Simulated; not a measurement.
# Ge2Au, PBE: a self-consistent calculation at fixed positions

Program: an electronic-structure code (development build), plane waves with its own PAW datasets. The cell is a known structure type with other elements put in, then strained and with its atoms displaced. It was generated, and needn't be a real material.

## Input

Lengths are in Å, energies in eV and positions fractional. Keys for the starting density, mixing and convergence are left out.

```yaml
crystal:
  lattice:
    - [3.620845, 0.016516, 0.010684]
    - [-1.79612, 3.199982, 0.045558]
    - [0.011976, 0.065886, 4.019566]
  atoms:
    - { symbol: Ge, position: [0.32193, 0.697351, 0.58588] }
    - { symbol: Ge, position: [0.683289, 0.399851, 0.501398] }
    - { symbol: Au, position: [0.014966, 0.037488, 0.979935] }
kpoints:
  mp_grid: { grid: [6, 6, 5], shift: [0.5, 0.0, 0.5] }
magnetization:
  spin_polarized: false
scf:
  occupations: { method: fermi_dirac }
  lower_state_search: "off"
hamiltonian:
  pseudopotentials: { kind: paw }
  xc: pbe
basis:
  ecutwfc: 420
```

## Result

- Free energy: -21735.3666 eV per cell, -7245.1222 eV per atom (its zero depends on the PAW datasets)
- Energy extrapolated to zero smearing: -21735.3488 eV per cell
- Valence electrons: 47
- k-points at the start of the run: 90
- Spin: not polarised

Electrons near each atom are the smooth valence density's integral over a sphere (radii in Å: Ge 1.40, Au 1.40). The spheres may overlap, only waves up to 11 Å⁻¹ are summed, and the values aren't ionic charges.

| Atom | Electrons |
|---|---|
| Ge 1 | 14.02 |
| Ge 2 | 13.90 |
| Au 3 | 18.01 |

Long-wave Fourier components of the smooth valence density, as its integral over the cell times exp(-iG·r), in electrons:

| h k l | d, Å | Re | Im |
|---|---|---|---|
| 0 0 1 | 4.018 | -6.43 | 7.59 |
| 0 1 0 | 3.207 | 0.66 | 0.71 |
| 1 0 0 | 3.165 | 3.79 | -1.03 |
| 1 -1 0 | 3.141 | 2.94 | -0.98 |
| 0 1 1 | 2.547 | 15.2 | -4.55 |
| 1 0 1 | 2.512 | 20.5 | -2.86 |
| 1 -1 -1 | 2.488 | 19.8 | 6.47 |
| 0 1 -1 | 2.468 | 22.4 | -3.84 |
| 1 -1 1 | 2.462 | 13.2 | 2.60 |
| 1 0 -1 | 2.461 | 12.1 | -1.38 |
| 0 0 2 | 2.009 | 17.8 | -4.86 |
| 1 1 0 | 1.848 | 18.3 | -6.16 |
| 1 -2 0 | 1.834 | 16.6 | 9.66 |
| 2 -1 0 | 1.810 | 18.6 | 3.83 |

This state isn't known to be the ground state.
